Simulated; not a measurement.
# S2Lu2, PBE: a self-consistent calculation at fixed positions

Program: an electronic-structure code (development build), plane waves with its own PAW datasets. The cell is disordered. It was generated, and needn't be a real material.

## Input

Lengths are in Å, energies in eV and positions fractional. Keys for the starting density, mixing and convergence are left out.

```yaml
crystal:
  lattice:
    - [3.797298, -0.673472, 0.471247]
    - [-0.055978, 4.933206, -0.128657]
    - [0.336237, 0.063883, 4.250576]
  atoms:
    - { symbol: S, position: [0.702085, 0.452464, 0.163287] }
    - { symbol: S, position: [0.453317, 0.987878, 0.611592] }
    - { symbol: Lu, position: [0.038339, 0.97201, 0.182748] }
    - { symbol: Lu, position: [0.193073, 0.449907, 0.657211] }
kpoints:
  mp_grid: { grid: [5, 4, 4], shift: [0.5, 0.0, 0.0] }
magnetization:
  spin_polarized: false
scf:
  occupations: { method: fermi_dirac, width: 0.0238 }
  lower_state_search: "off"
hamiltonian:
  pseudopotentials: { kind: paw }
  xc: pbe
basis:
  ecutwfc: 420
```

## Result

- Free energy: -31273.9338 eV per cell, -7818.4834 eV per atom (its zero depends on the PAW datasets)
- Energy extrapolated to zero smearing: -31273.9300 eV per cell
- Valence electrons: 62
- k-points at the start of the run: 42
- Spin: not polarised

Electrons near each atom are the smooth valence density's integral over a sphere (radii in Å: S 1.32, Lu 1.40). The spheres may overlap, only waves up to 11 Å⁻¹ are summed, and the values aren't ionic charges.

| Atom | Electrons |
|---|---|
| S 1 | 5.50 |
| S 2 | 5.57 |
| Lu 3 | 23.06 |
| Lu 4 | 23.08 |

Long-wave Fourier components of the smooth valence density, as the integral over the cell of the density times exp(-iG·r), in electrons:

| h k l | d, Å | Re | Im |
|---|---|---|---|
| 0 1 0 | 4.846 | 0.88 | -3.80 |
| 0 0 1 | 4.181 | -3.82 | -2.39 |
| 1 0 0 | 3.742 | 21.0 | -20.3 |
| 1 -1 0 | 3.276 | 12.8 | 7.00 |
| 0 1 1 | 3.207 | 19.3 | -22.1 |
| 0 1 -1 | 3.126 | 6.20 | 29.3 |
| 1 0 1 | 3.108 | 18.1 | -2.09 |
| 1 -1 1 | 2.797 | -13.2 | -28.5 |
| 1 1 0 | 2.723 | 5.20 | 8.94 |
| 1 0 -1 | 2.550 | -6.34 | 17.7 |
| 1 1 1 | 2.466 | 1.51 | -30.7 |
| 0 2 0 | 2.423 | 28.9 | 15.0 |
| 1 -1 -1 | 2.404 | 25.9 | 2.76 |
| 1 -2 0 | 2.236 | 6.93 | -20.2 |

This state isn't known to be the ground state.
